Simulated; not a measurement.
# TaV3H2, PBE: a self-consistent calculation at fixed positions

Program: an electronic-structure code (development build), plane waves with its own PAW datasets. The cell is a crystal's, with a point defect. It was generated, and needn't be a real material.

## Input

Lengths are in Å, energies in eV and positions fractional. Keys for the starting density, mixing and convergence are left out.

```yaml
crystal:
  lattice:
    - [2.21273, 4.436839, 0.007326]
    - [2.221689, -1.483386, -0.00555]
    - [0.430089, -0.010165, -4.457116]
  atoms:
    - { symbol: Ta, position: [0.003831, 0.99204, 0.991253] }
    - { symbol: V, position: [0.480432, 0.495482, 0.996126] }
    - { symbol: V, position: [0.254817, 0.739869, 0.488951] }
    - { symbol: V, position: [0.749248, 0.196525, 0.506659] }
    - { symbol: H, position: [0.36641, 0.095296, 0.75148] }
    - { symbol: H, position: [0.885173, 0.616668, 0.77513] }
kpoints:
  mp_grid: { grid: [4, 7, 4], shift: [0.0, 0.5, 0.5] }
magnetization:
  spin_polarized: false
scf:
  occupations: { method: fermi_dirac }
  lower_state_search: "off"
hamiltonian:
  pseudopotentials: { kind: paw }
  xc: pbe
basis:
  ecutwfc: 420
```

## Result

- Free energy: -18700.2314 eV per cell, -3116.7052 eV per atom (its zero depends on the PAW datasets)
- Energy extrapolated to zero smearing: -18700.1684 eV per cell
- Valence electrons: 54
- k-points at the start of the run: 56
- Spin: not polarised

Electrons near each atom are the smooth valence density's integral over a sphere (radii in Å: Ta 1.40, V 1.40, H 0.66). The spheres may overlap, only waves up to 11 Å⁻¹ are summed, and the values aren't ionic charges.

| Atom | Electrons |
|---|---|
| Ta 1 | 11.97 |
| V 2 | 12.70 |
| V 3 | 12.68 |
| V 4 | 12.54 |
| H 5 | 0.82 |
| H 6 | 0.90 |

Long-wave Fourier components of the smooth valence density, as its integral over the cell times exp(-iG·r), in electrons:

| h k l | d, Å | Re | Im |
|---|---|---|---|
| 1 0 0 | 4.912 | -1.14 | -1.65 |
| 0 0 1 | 4.457 | -0.90 | 2.02 |
| 1 0 1 | 3.387 | -1.98 | -0.96 |
| 1 0 -1 | 3.221 | -0.27 | -1.49 |
| 0 1 0 | 2.640 | 0.12 | 0.56 |
| 1 -1 0 | 2.462 | -1.79 | 2.18 |
| 2 0 0 | 2.456 | -2.21 | 2.93 |
| 0 1 1 | 2.365 | -3.33 | 0.02 |
| 0 0 2 | 2.228 | 22.3 | 1.34 |
| 1 -1 -1 | 2.210 | 21.8 | -2.92 |
| 1 1 0 | 2.209 | 21.7 | 3.29 |
| 2 0 1 | 2.199 | 21.8 | 1.68 |
| 0 1 -1 | 2.188 | -4.51 | -0.50 |
| 2 0 -1 | 2.107 | 22.6 | 0.52 |

This state isn't known to be the ground state.
